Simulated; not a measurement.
# Zr4P8, r2SCAN: a self-consistent calculation at fixed positions

Program: an electronic-structure code (development build), plane waves with its own PAW datasets. The cell is disordered. It was generated, and needn't be a real material.

## Input

Lengths are in Å, energies in eV and positions fractional. Keys for the starting density, mixing and convergence are left out.

```yaml
crystal:
  lattice:
    - [5.732522, -0.538677, 0.271348]
    - [0.526861, 5.904164, -0.498546]
    - [-1.027104, 0.044653, 6.182807]
  atoms:
    - { symbol: Zr, position: [0.92736, 0.015861, 0.813432] }
    - { symbol: Zr, position: [0.36008, 0.57836, 0.444445] }
    - { symbol: Zr, position: [0.937573, 0.630908, 0.10094] }
    - { symbol: Zr, position: [0.332793, 0.006325, 0.186734] }
    - { symbol: P, position: [0.725024, 0.408689, 0.73116] }
    - { symbol: P, position: [0.769829, 0.400319, 0.378887] }
    - { symbol: P, position: [0.123383, 0.467758, 0.759483] }
    - { symbol: P, position: [0.425699, 0.157645, 0.754038] }
    - { symbol: P, position: [0.759036, 0.026147, 0.399611] }
    - { symbol: P, position: [0.114664, 0.196329, 0.494709] }
    - { symbol: P, position: [0.449917, 0.788551, 0.8337] }
    - { symbol: P, position: [0.396607, 0.415162, 0.040605] }
kpoints:
  mp_grid: { grid: [3, 3, 3], shift: [0.5, 0.0, 0.0] }
magnetization:
  spin_polarized: false
scf:
  occupations: { method: cold, width: 0.0144 }
  lower_state_search: "off"
hamiltonian:
  pseudopotentials: { kind: paw }
  xc: r2scan
basis:
  ecutwfc: 500
```

## Result

- Free energy: -22852.9482 eV per cell, -1904.4123 eV per atom (its zero depends on the PAW datasets)
- Energy extrapolated to zero smearing: -22852.9480 eV per cell
- Valence electrons: 88
- k-points at the start of the run: 14
- Spin: not polarised

Electrons near each atom are the smooth valence density's integral over a sphere (radii in Å: Zr 1.40, P 1.39). The spheres may overlap, only waves up to 11 Å⁻¹ are summed, and the values aren't ionic charges.

| Atom | Electrons |
|---|---|
| Zr 1 | 10.02 |
| Zr 2 | 10.16 |
| Zr 3 | 10.08 |
| Zr 4 | 10.12 |
| P 5 | 5.02 |
| P 6 | 4.96 |
| P 7 | 5.17 |
| P 8 | 4.99 |
| P 9 | 4.79 |
| P 10 | 5.21 |
| P 11 | 4.69 |
| P 12 | 4.83 |

Long-wave Fourier components of the smooth valence density, as its integral over the cell times exp(-iG·r), in electrons:

| h k l | d, Å | Re | Im |
|---|---|---|---|
| 0 0 1 | 6.198 | 2.04 | -0.36 |
| 0 1 0 | 5.923 | -1.12 | -0.33 |
| 1 0 0 | 5.723 | 2.26 | -6.92 |
| 0 1 -1 | 4.493 | -0.67 | 2.52 |
| 1 0 -1 | 4.478 | 11.8 | -2.87 |
| 1 -1 0 | 4.156 | 0.24 | -0.65 |
| 0 1 1 | 4.098 | 10.2 | 8.16 |
| 1 1 0 | 4.077 | 2.72 | 0.56 |
| 1 0 1 | 3.977 | 0.34 | 6.01 |
| 1 1 -1 | 3.663 | -6.89 | -5.93 |
| 1 -1 -1 | 3.487 | 8.30 | -19.2 |
| 1 -1 1 | 3.418 | -10.7 | -6.42 |
| 1 1 1 | 3.196 | -12.0 | 8.04 |
| 0 0 2 | 3.099 | -4.35 | 2.42 |

This state isn't known to be the ground state.
